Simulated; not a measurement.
# Bi3F9, r2SCAN: a self-consistent calculation at fixed positions

Program: an electronic-structure code (development build), plane waves with its own PAW datasets. The cell is a slab in vacuum. It was generated, and needn't be a real material.

## Input

Lengths are in Å, energies in eV and positions fractional. Keys for the starting density, mixing and convergence are left out.

```yaml
crystal:
  lattice:
    - [5.549602, 0.0, 0.0]
    - [-0.265863, -4.022706, 0.0]
    - [0.0, 0.0, 21.23291963]
  atoms:
    - { symbol: Bi, position: [0.231865, 0.767696, 0.40380701] }
    - { symbol: Bi, position: [0.728067, 0.249362, 0.5031793] }
    - { symbol: Bi, position: [0.211513, 0.756162, 0.59803554] }
    - { symbol: F, position: [0.748893, 0.759792, 0.41048999] }
    - { symbol: F, position: [0.230911, 0.266127, 0.49944347] }
    - { symbol: F, position: [0.71271, 0.768973, 0.59907481] }
    - { symbol: F, position: [0.477117, 0.245853, 0.40311211] }
    - { symbol: F, position: [0.979377, 0.753654, 0.50282186] }
    - { symbol: F, position: [0.470787, 0.251746, 0.59703624] }
    - { symbol: F, position: [0.976226, 0.246861, 0.40032177] }
    - { symbol: F, position: [0.483465, 0.760721, 0.50141977] }
    - { symbol: F, position: [0.969431, 0.271396, 0.59967823] }
kpoints:
  mp_grid: { grid: [3, 5, 1], shift: [0.5, 0.5, 0.0] }
magnetization:
  spin_polarized: false
scf:
  occupations: { method: gaussian, width: 0.0813 }
  lower_state_search: "off"
hamiltonian:
  pseudopotentials: { kind: paw }
  xc: r2scan
efield:
  axis: 3
  dipole_correction: true
  amplitude: -0.243
basis:
  ecutwfc: 500
```

## Result

- Free energy: -44520.3006 eV per cell, -3710.0250 eV per atom (its zero depends on the PAW datasets)
- Energy extrapolated to zero smearing: -44520.3006 eV per cell
- Valence electrons: 108
- k-points at the start of the run: 8
- Spin: not polarised

Electrons near each atom are the smooth valence density's integral over a sphere (radii in Å: Bi 1.40, F 0.96). The spheres may overlap, only waves up to 11 Å⁻¹ are summed, and the values aren't ionic charges.

| Atom | Electrons |
|---|---|
| Bi 1 | 12.26 |
| Bi 2 | 12.30 |
| Bi 3 | 12.28 |
| F 4 | 6.69 |
| F 5 | 6.72 |
| F 6 | 6.69 |
| F 7 | 6.71 |
| F 8 | 6.73 |
| F 9 | 6.71 |
| F 10 | 6.69 |
| F 11 | 6.73 |
| F 12 | 6.72 |

Long-wave Fourier components of the smooth valence density, as its integral over the cell times exp(-iG·r), in electrons:

| h k l | d, Å | Re | Im |
|---|---|---|---|
| 0 0 1 | 21.233 | -94.1 | 0.98 |
| 0 0 2 | 10.617 | 58.5 | -1.33 |
| 0 0 3 | 7.078 | -16.1 | 0.85 |
| 1 0 0 | 5.537 | 1.61 | -4.15 |
| 1 0 1 | 5.358 | -1.58 | 2.37 |
| 1 0 -1 | 5.358 | -0.51 | 2.49 |
| 0 0 4 | 5.308 | -16.7 | 0.10 |
| 1 0 2 | 4.910 | 0.45 | 1.92 |
| 1 0 -2 | 4.910 | -1.12 | 1.73 |
| 1 0 3 | 4.361 | 1.15 | -6.44 |
| 1 0 -3 | 4.361 | 2.41 | -6.27 |
| 0 0 5 | 4.247 | 29.1 | -0.79 |
| 0 1 0 | 4.023 | 1.92 | 3.36 |
| 0 1 1 | 3.952 | -2.04 | -3.12 |

This state isn't known to be the ground state.
